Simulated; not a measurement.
# Se4CuV2, r2SCAN +U: a self-consistent calculation at fixed positions

Program: an electronic-structure code (development build), plane waves with its own PAW datasets. The cell is a known structure type with other elements put in, at an estimated volume. It was generated, and needn't be a real material.

## Input

Lengths are in Å, energies in eV and positions fractional. Keys for the starting density, mixing and convergence are left out.

```yaml
crystal:
  lattice:
    - [0.0, 3.440002, 0.0]
    - [3.927423, -1.720001, 5.430025]
    - [3.004957, 0.0, -5.430025]
  atoms:
    - { symbol: Se, position: [0.6353, 0.2706, 0.9746] }
    - { symbol: Se, position: [0.3647, 0.7294, 0.0254] }
    - { symbol: Cu, position: [0.0, 0.0, 0.0] }
    - { symbol: Se, position: [0.899, 0.798, 0.554] }
    - { symbol: Se, position: [0.101, 0.202, 0.446] }
    - { symbol: V, position: [0.2575, 0.515, 0.32] }
    - { symbol: V, position: [0.7425, 0.485, 0.68] }
kpoints:
  mp_grid: { grid: [5, 3, 3], shift: [0.5, 0.0, 0.5] }
magnetization:
  spin_polarized: true
scf:
  occupations: { method: fermi_dirac }
hamiltonian:
  pseudopotentials: { kind: paw }
  xc: r2scan
  hubbard:
    projectors: all-electron-ortho-atomic
    sites:
      - { species: Cu, l: d, u_eff: 1.24 }
      - { species: V, l: d, u_eff: 1.59 }
      - { species: Se, l: p, u_eff: 0.0 }
    v: [{ species: [Cu, Se], l: [d, p], v: 1.54, r_cut: 3.014 }]
total_charge: -1
basis:
  ecutwfc: 500
```

## Result

- Free energy: -34368.3554 eV per cell, -4909.7651 eV per atom (its zero depends on the PAW datasets)
- Energy extrapolated to zero smearing: -34368.3207 eV per cell
- Valence electrons: 110
- k-points at the start of the run: 23
- Spin: collinear
- Total spin moment of the cell: about -4.0 μB

Electrons near each atom are the smooth valence density's integral over a sphere (radii in Å: Se 1.40, Cu 1.40, V 1.40). The spheres may overlap, only waves up to 11 Å⁻¹ are summed, and the values aren't ionic charges. The spin moments are the program's own, from other spheres that don't overlap.

| Atom | Electrons | Spin moment, μB |
|---|---|---|
| Se 1 | 15.25 | 0.16 |
| Se 2 | 15.25 | 0.16 |
| Cu 3 | 18.68 | 0.19 |
| Se 4 | 15.32 | 0.17 |
| Se 5 | 15.32 | 0.17 |
| V 6 | 12.22 | -2.15 |
| V 7 | 12.22 | -2.15 |

Long-wave Fourier components of the smooth valence density, as its integral over the cell times exp(-iG·r), in electrons:

| h k l | d, Å | Re | Im |
|---|---|---|---|
| 0 1 0 | 6.066 | -0.26 | 0.00 |
| 0 0 1 | 5.617 | 9.20 | 0.00 |
| 0 1 -1 | 5.430 | 17.9 | 0.00 |
| 0 1 1 | 3.454 | 11.3 | 0.00 |
| 0 2 -1 | 3.324 | 12.0 | 0.00 |
| 1 0 0 | 3.309 | 17.7 | 0.00 |
| 1 -1 0 | 3.309 | 17.7 | 0.00 |
| 0 1 -2 | 3.100 | 8.94 | 0.00 |
| 0 2 0 | 3.033 | -8.30 | 0.00 |
| 1 0 -1 | 3.008 | 6.09 | 0.00 |
| 1 -1 1 | 3.008 | 6.09 | 0.00 |
| 0 0 2 | 2.809 | 40.2 | 0.00 |
| 1 -1 -1 | 2.717 | -35.0 | 0.00 |
| 1 0 1 | 2.717 | -35.0 | 0.00 |

This state isn't known to be the ground state.
